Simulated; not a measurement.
# Mn4Dy2Si4, PBE +U: a self-consistent calculation at fixed positions

Program: an electronic-structure code (development build), plane waves with its own PAW datasets. The cell is strained, with displaced atoms. It was generated, and needn't be a real material.

## Input

Lengths are in Å, energies in eV and positions fractional. Keys for the starting density, mixing and convergence are left out.

```yaml
crystal:
  lattice:
    - [-2.003568, 2.00329, 5.344709]
    - [4.005187, 0.001841, -0.001422]
    - [0.003683, 8.018747, -0.000715]
  atoms:
    - { symbol: Mn, position: [0.511091, 0.287277, 0.648583], spin: 4.5 }
    - { symbol: Mn, position: [0.486194, 0.23383, 0.145422], spin: 4.5 }
    - { symbol: Mn, position: [0.470914, 0.734517, 0.873254], spin: 4.5 }
    - { symbol: Mn, position: [0.494638, 0.727192, 0.361352], spin: 4.5 }
    - { symbol: Dy, position: [0.973074, 0.984945, 0.992957], spin: 5.0 }
    - { symbol: Dy, position: [0.949064, 0.016861, 0.517286], spin: 5.0 }
    - { symbol: Si, position: [0.738323, 0.390935, 0.315101] }
    - { symbol: Si, position: [0.754485, 0.421857, 0.831372] }
    - { symbol: Si, position: [0.26743, 0.638851, 0.186968] }
    - { symbol: Si, position: [0.235474, 0.577641, 0.676837] }
kpoints:
  mp_grid: { grid: [4, 5, 3], shift: [0.0, 0.0, 0.5] }
magnetization:
  spin_polarized: true
scf:
  occupations: { method: fermi_dirac }
hamiltonian:
  pseudopotentials: { kind: paw }
  xc: pbe
  hubbard:
    projectors: atomic
    sites:
      - { species: Dy, l: f, u_eff: 3.18 }
      - { species: Mn, l: d, u_eff: 4.74 }
basis:
  ecutwfc: 420
```

## Result

- Free energy: -39340.5599 eV per cell, -3934.0560 eV per atom (its zero depends on the PAW datasets)
- Energy extrapolated to zero smearing: -39340.4700 eV per cell
- Valence electrons: 116
- k-points at the start of the run: 31
- Spin: collinear
- Total spin moment of the cell: about 9.9 μB

Electrons near each atom are the smooth valence density's integral over a sphere (radii in Å: Mn 1.40, Dy 1.40, Si 1.40). The spheres may overlap, only waves up to 11 Å⁻¹ are summed, and the values aren't ionic charges. The spin moments are the program's own, from other spheres that don't overlap.

| Atom | Electrons | Spin moment, μB |
|---|---|---|
| Mn 1 | 14.63 | 3.34 |
| Mn 2 | 14.79 | 3.14 |
| Mn 3 | 14.63 | -3.31 |
| Mn 4 | 14.80 | -3.06 |
| Dy 5 | 17.77 | 4.87 |
| Dy 6 | 17.77 | 4.88 |
| Si 7 | 3.67 | -0.01 |
| Si 8 | 3.69 | -0.01 |
| Si 9 | 3.78 | -0.01 |
| Si 10 | 3.61 | -0.01 |

Long-wave Fourier components of the smooth valence density, as the integral over the cell of the density times exp(-iG·r), in electrons:

| h k l | d, Å | Re | Im |
|---|---|---|---|
| 0 0 1 | 7.508 | 1.20 | 1.99 |
| 1 0 0 | 5.344 | -20.1 | 5.14 |
| 1 0 1 | 5.326 | -1.12 | -0.76 |
| 1 0 -1 | 3.773 | 0.65 | -7.45 |
| 0 0 2 | 3.754 | 15.2 | -0.99 |
| 1 0 2 | 3.754 | 33.8 | 4.90 |
| 1 -1 0 | 3.751 | 25.4 | 6.94 |
| 0 1 0 | 3.750 | 18.5 | 0.35 |
| 0 1 1 | 3.535 | 3.43 | 2.43 |
| 1 -1 1 | 3.533 | -1.74 | -2.27 |
| 1 -1 -1 | 3.203 | -1.18 | -6.56 |
| 0 1 -1 | 3.200 | 1.79 | 3.94 |
| 2 0 1 | 2.854 | 1.64 | 1.87 |
| 0 1 2 | 2.835 | -11.6 | 0.43 |

This state isn't known to be the ground state. An open f shell has many self-consistent states, and a run often ends in a higher one.
